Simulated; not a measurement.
# O6La2Li, r2SCAN: a self-consistent calculation at fixed positions

Program: an electronic-structure code (development build), plane waves with its own PAW datasets. The cell is a known structure type with other elements put in, at an estimated volume. It was generated, and needn't be a real material.

## Input

Lengths are in Å, energies in eV and positions fractional. Keys for the starting density, mixing and convergence are left out.

```yaml
crystal:
  lattice:
    - [0.0, 4.096536, 0.0]
    - [4.096536, 0.0, 0.0]
    - [2.048268, 2.048268, -8.009735]
  atoms:
    - { symbol: O, position: [0.31, 0.31, 0.88] }
    - { symbol: O, position: [0.69, 0.19, 0.12] }
    - { symbol: O, position: [0.81, 0.81, 0.88] }
    - { symbol: O, position: [0.19, 0.69, 0.12] }
    - { symbol: O, position: [0.75, 0.25, 0.5] }
    - { symbol: O, position: [0.25, 0.75, 0.5] }
    - { symbol: La, position: [0.174, 0.174, 0.652] }
    - { symbol: La, position: [0.826, 0.826, 0.348] }
    - { symbol: Li, position: [0.5, 0.5, 0.0] }
kpoints:
  mp_grid: { grid: [5, 5, 3], shift: [0.5, 0.5, 0.0] }
magnetization:
  spin_polarized: false
scf:
  occupations: { method: fermi_dirac, width: 0.0603 }
  lower_state_search: "off"
hamiltonian:
  pseudopotentials: { kind: paw }
  xc: r2scan
basis:
  ecutwfc: 500
```

## Result

- Free energy: -16142.8854 eV per cell, -1793.6539 eV per atom (its zero depends on the PAW datasets)
- Energy extrapolated to zero smearing: -16142.7966 eV per cell
- Valence electrons: 61
- k-points at the start of the run: 24
- Spin: not polarised

Electrons near each atom are the smooth valence density's integral over a sphere (radii in Å: O 0.95, La 1.40, Li 1.40). The spheres may overlap, only waves up to 11 Å⁻¹ are summed, and the values aren't ionic charges.

| Atom | Electrons |
|---|---|
| O 1 | 5.36 |
| O 2 | 5.36 |
| O 3 | 5.36 |
| O 4 | 5.36 |
| O 5 | 5.71 |
| O 6 | 5.71 |
| La 7 | 8.34 |
| La 8 | 8.34 |
| Li 9 | 5.64 |

Long-wave Fourier components of the smooth valence density, as its integral over the cell times exp(-iG·r), in electrons:

| h k l | d, Å | Re | Im |
|---|---|---|---|
| 0 0 1 | 8.010 | -2.66 | 0.00 |
| 0 0 2 | 4.005 | 10.2 | 0.00 |
| 0 1 0 | 3.969 | 3.25 | 0.00 |
| 0 1 1 | 3.969 | 3.25 | 0.00 |
| 1 0 0 | 3.969 | 3.25 | 0.00 |
| 1 0 1 | 3.969 | 3.25 | 0.00 |
| 0 1 2 | 3.250 | -11.2 | 0.00 |
| 0 1 -1 | 3.250 | -11.2 | 0.00 |
| 1 0 2 | 3.250 | -11.2 | 0.00 |
| 1 0 -1 | 3.250 | -11.2 | 0.00 |
| 1 1 1 | 2.897 | 0.70 | 0.00 |
| 1 -1 0 | 2.897 | 0.70 | 0.00 |
| 1 1 0 | 2.724 | 6.48 | 11.3 |
| 1 1 2 | 2.724 | 6.48 | -11.3 |

This state isn't known to be the ground state.
